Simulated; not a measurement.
# Mn12C4, PBE: a self-consistent calculation at fixed positions

Program: an electronic-structure code (development build), plane waves with its own PAW datasets. The cell is a known structure type with other elements put in, at an estimated volume. It was generated, and needn't be a real material.

## Input

Lengths are in Å, energies in eV and positions fractional. Keys for the starting density, mixing and convergence are left out.

```yaml
crystal:
  lattice:
    - [5.27252, 0.0, 0.0]
    - [0.0, 6.98686, 0.0]
    - [0.0, 0.0, 4.680831]
  atoms:
    - { symbol: Mn, position: [0.18358, 0.05714, 0.33218] }
    - { symbol: Mn, position: [0.31642, 0.94286, 0.83218] }
    - { symbol: Mn, position: [0.68358, 0.44286, 0.16782] }
    - { symbol: Mn, position: [0.81642, 0.55714, 0.66782] }
    - { symbol: Mn, position: [0.81642, 0.94286, 0.66782] }
    - { symbol: Mn, position: [0.68358, 0.05714, 0.16782] }
    - { symbol: Mn, position: [0.31642, 0.55714, 0.83218] }
    - { symbol: Mn, position: [0.18358, 0.44286, 0.33218] }
    - { symbol: Mn, position: [0.03352, 0.25, 0.84006] }
    - { symbol: Mn, position: [0.46648, 0.75, 0.34006] }
    - { symbol: Mn, position: [0.53352, 0.25, 0.65994] }
    - { symbol: Mn, position: [0.96648, 0.75, 0.15994] }
    - { symbol: C, position: [0.89442, 0.25, 0.44869] }
    - { symbol: C, position: [0.60558, 0.75, 0.94869] }
    - { symbol: C, position: [0.39442, 0.25, 0.05131] }
    - { symbol: C, position: [0.10558, 0.75, 0.55131] }
kpoints:
  mp_grid: { grid: [4, 3, 4], shift: [0.5, 0.0, 0.5] }
magnetization:
  spin_polarized: false
scf:
  occupations: { method: methfessel_paxton, width: 0.0377 }
  lower_state_search: "off"
hamiltonian:
  pseudopotentials: { kind: paw }
  xc: pbe
basis:
  ecutwfc: 420
```

## Result

- Free energy: -47786.9353 eV per cell, -2986.6835 eV per atom (its zero depends on the PAW datasets)
- Energy extrapolated to zero smearing: -47786.9353 eV per cell
- Valence electrons: 196
- k-points at the start of the run: 8
- Spin: not polarised

Electrons near each atom are the smooth valence density's integral over a sphere (radii in Å: Mn 1.40, C 1.06). The spheres may overlap, only waves up to 11 Å⁻¹ are summed, and the values aren't ionic charges.

| Atom | Electrons |
|---|---|
| Mn 1 | 14.87 |
| Mn 2 | 14.87 |
| Mn 3 | 14.87 |
| Mn 4 | 14.87 |
| Mn 5 | 14.87 |
| Mn 6 | 14.87 |
| Mn 7 | 14.87 |
| Mn 8 | 14.87 |
| Mn 9 | 14.93 |
| Mn 10 | 14.93 |
| Mn 11 | 14.93 |
| Mn 12 | 14.93 |
| C 13 | 3.82 |
| C 14 | 3.82 |
| C 15 | 3.82 |
| C 16 | 3.82 |

Long-wave Fourier components of the smooth valence density, as its integral over the cell times exp(-iG·r), in electrons:

| h k l | d, Å | Re | Im |
|---|---|---|---|
| 0 1 1 | 3.889 | 7.52 | 0.00 |
| 0 1 -1 | 3.889 | -7.52 | 0.00 |
| 1 0 1 | 3.500 | -2.25 | 0.00 |
| 1 0 -1 | 3.500 | -2.25 | 0.00 |
| 0 2 0 | 3.493 | 12.5 | 0.00 |
| 1 1 1 | 3.130 | 3.21 | 0.00 |
| 1 1 -1 | 3.130 | 3.21 | 0.00 |
| 1 -1 1 | 3.130 | -3.21 | 0.00 |
| 1 -1 -1 | 3.130 | -3.21 | 0.00 |
| 2 0 0 | 2.636 | -14.3 | 0.00 |
| 1 2 1 | 2.473 | -24.4 | 0.00 |
| 1 2 -1 | 2.473 | -24.4 | 0.00 |
| 1 -2 1 | 2.473 | -24.4 | 0.00 |
| 1 -2 -1 | 2.473 | -24.4 | 0.00 |

This state isn't known to be the ground state.
